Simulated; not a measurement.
# I2O4Sr2Bi2, r2SCAN: a self-consistent calculation at fixed positions

Program: an electronic-structure code (development build), plane waves with its own PAW datasets. The cell is strained, with displaced atoms. It was generated, and needn't be a real material.

## Input

Lengths are in Å, energies in eV and positions fractional. Keys for the starting density, mixing and convergence are left out.

```yaml
crystal:
  lattice:
    - [6.006005, 0.04977, -0.149772]
    - [2.945647, -6.933874, -0.20343]
    - [0.146303, -0.108962, -5.843805]
  atoms:
    - { symbol: I, position: [0.743333, 0.510362, 0.75857] }
    - { symbol: I, position: [0.307843, 0.452065, 0.226354] }
    - { symbol: O, position: [0.252119, 0.997565, 0.978418] }
    - { symbol: O, position: [0.72237, 0.008127, 0.508198] }
    - { symbol: O, position: [0.770087, 0.988656, 0.026574] }
    - { symbol: O, position: [0.225033, 0.011299, 0.455665] }
    - { symbol: Sr, position: [0.412473, 0.154113, 0.718156] }
    - { symbol: Sr, position: [0.620164, 0.825384, 0.238512] }
    - { symbol: Bi, position: [0.063185, 0.843748, 0.802691] }
    - { symbol: Bi, position: [0.870563, 0.176503, 0.251988] }
kpoints:
  mp_grid: { grid: [3, 3, 3], shift: [0.0, 0.5, 0.5] }
magnetization:
  spin_polarized: false
scf:
  occupations: { method: fermi_dirac }
  lower_state_search: "off"
hamiltonian:
  pseudopotentials: { kind: paw }
  xc: r2scan
basis:
  ecutwfc: 500
```

## Result

- Free energy: -49269.7468 eV per cell, -4926.9747 eV per atom (its zero depends on the PAW datasets)
- Energy extrapolated to zero smearing: -49269.7468 eV per cell
- Valence electrons: 108
- k-points at the start of the run: 14
- Spin: not polarised

Electrons near each atom are the smooth valence density's integral over a sphere (radii in Å: I 1.40, O 0.95, Sr 1.40, Bi 1.40). The spheres may overlap, only waves up to 11 Å⁻¹ are summed, and the values aren't ionic charges.

| Atom | Electrons |
|---|---|
| I 1 | 15.12 |
| I 2 | 15.13 |
| O 3 | 5.63 |
| O 4 | 5.69 |
| O 5 | 5.77 |
| O 6 | 5.57 |
| Sr 7 | 8.27 |
| Sr 8 | 8.21 |
| Bi 9 | 12.63 |
| Bi 10 | 12.58 |

Long-wave Fourier components of the smooth valence density, as its integral over the cell times exp(-iG·r), in electrons:

| h k l | d, Å | Re | Im |
|---|---|---|---|
| 0 1 0 | 6.954 | 14.8 | -4.04 |
| 0 0 1 | 5.835 | 5.73 | -2.07 |
| 1 0 0 | 5.545 | 1.95 | 5.93 |
| 1 1 0 | 5.473 | 7.85 | 3.40 |
| 0 1 1 | 4.556 | -12.8 | 4.55 |
| 0 1 -1 | 4.389 | 10.1 | 5.57 |
| 1 1 1 | 4.119 | 16.1 | -0.65 |
| 1 0 1 | 4.085 | -2.26 | 3.00 |
| 1 0 -1 | 3.958 | 9.44 | -6.34 |
| 1 1 -1 | 3.876 | -8.02 | 4.69 |
| 1 -1 0 | 3.701 | 9.18 | -3.30 |
| 1 2 0 | 3.637 | 3.15 | 0.36 |
| 0 2 0 | 3.477 | 26.3 | 5.10 |
| 1 2 1 | 3.174 | -45.9 | -2.91 |

This state isn't known to be the ground state.
